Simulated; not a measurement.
# Ca6Ge2O2, PBE: a self-consistent calculation at fixed positions

Program: an electronic-structure code (development build), plane waves with its own PAW datasets. The cell is strained, with displaced atoms. It was generated, and needn't be a real material.

## Input

Lengths are in Å, energies in eV and positions fractional. Keys for the starting density, mixing and convergence are left out.

```yaml
crystal:
  lattice:
    - [-3.312607, 3.31357, 4.68567]
    - [3.313513, -3.312146, 4.685304]
    - [3.313831, 3.313371, -4.684664]
  atoms:
    - { symbol: Ca, position: [0.257658, 0.216268, 0.935086] }
    - { symbol: Ca, position: [0.7247, 0.779665, 0.992172] }
    - { symbol: Ca, position: [0.27899, 0.290291, 0.529729] }
    - { symbol: Ca, position: [0.214789, 0.735705, 0.989981] }
    - { symbol: Ca, position: [0.718496, 0.732694, 0.50049] }
    - { symbol: Ca, position: [0.759111, 0.25828, 0.973787] }
    - { symbol: Ge, position: [0.23789, 0.752851, 0.504978] }
    - { symbol: Ge, position: [0.740843, 0.264408, 0.506991] }
    - { symbol: O, position: [0.015433, 0.983825, 0.993325] }
    - { symbol: O, position: [0.535407, 0.514452, 0.017647] }
kpoints:
  mp_grid: { grid: [4, 4, 4], shift: [0.0, 0.0, 0.0] }
magnetization:
  spin_polarized: false
scf:
  occupations: { method: fermi_dirac }
  lower_state_search: "off"
hamiltonian:
  pseudopotentials: { kind: paw }
  xc: pbe
basis:
  ecutwfc: 420
```

## Result

- Free energy: -20635.8386 eV per cell, -2063.5839 eV per atom (its zero depends on the PAW datasets)
- Energy extrapolated to zero smearing: -20635.8350 eV per cell
- Valence electrons: 100
- k-points at the start of the run: 36
- Spin: not polarised

Electrons near each atom are the smooth valence density's integral over a sphere (radii in Å: Ca 1.40, Ge 1.40, O 0.95). The spheres may overlap, only waves up to 11 Å⁻¹ are summed, and the values aren't ionic charges.

| Atom | Electrons |
|---|---|
| Ca 1 | 8.57 |
| Ca 2 | 8.60 |
| Ca 3 | 8.57 |
| Ca 4 | 8.65 |
| Ca 5 | 8.59 |
| Ca 6 | 8.59 |
| Ge 7 | 12.91 |
| Ge 8 | 12.90 |
| O 9 | 5.69 |
| O 10 | 5.71 |

Long-wave Fourier components of the smooth valence density, as its integral over the cell times exp(-iG·r), in electrons:

| h k l | d, Å | Re | Im |
|---|---|---|---|
| 1 0 0 | 5.412 | -2.12 | 0.79 |
| 0 1 0 | 5.411 | -1.74 | 1.39 |
| 1 0 -1 | 5.410 | 0.11 | 0.66 |
| 0 1 -1 | 5.410 | 0.55 | 0.37 |
| 0 0 1 | 4.687 | 1.26 | 7.03 |
| 1 1 -1 | 4.686 | 0.95 | 0.15 |
| 1 -1 0 | 4.685 | 1.22 | -3.85 |
| 1 1 0 | 3.314 | 18.4 | -0.13 |
| 1 -1 -1 | 3.314 | 16.4 | -1.49 |
| 1 -1 1 | 3.313 | 17.5 | 1.00 |
| 2 0 -1 | 3.313 | 18.4 | 2.76 |
| 1 1 -2 | 3.313 | 18.9 | 2.49 |
| 0 2 -1 | 3.313 | 18.2 | 1.74 |
| 0 1 1 | 2.826 | 7.28 | 1.90 |

This state isn't known to be the ground state.
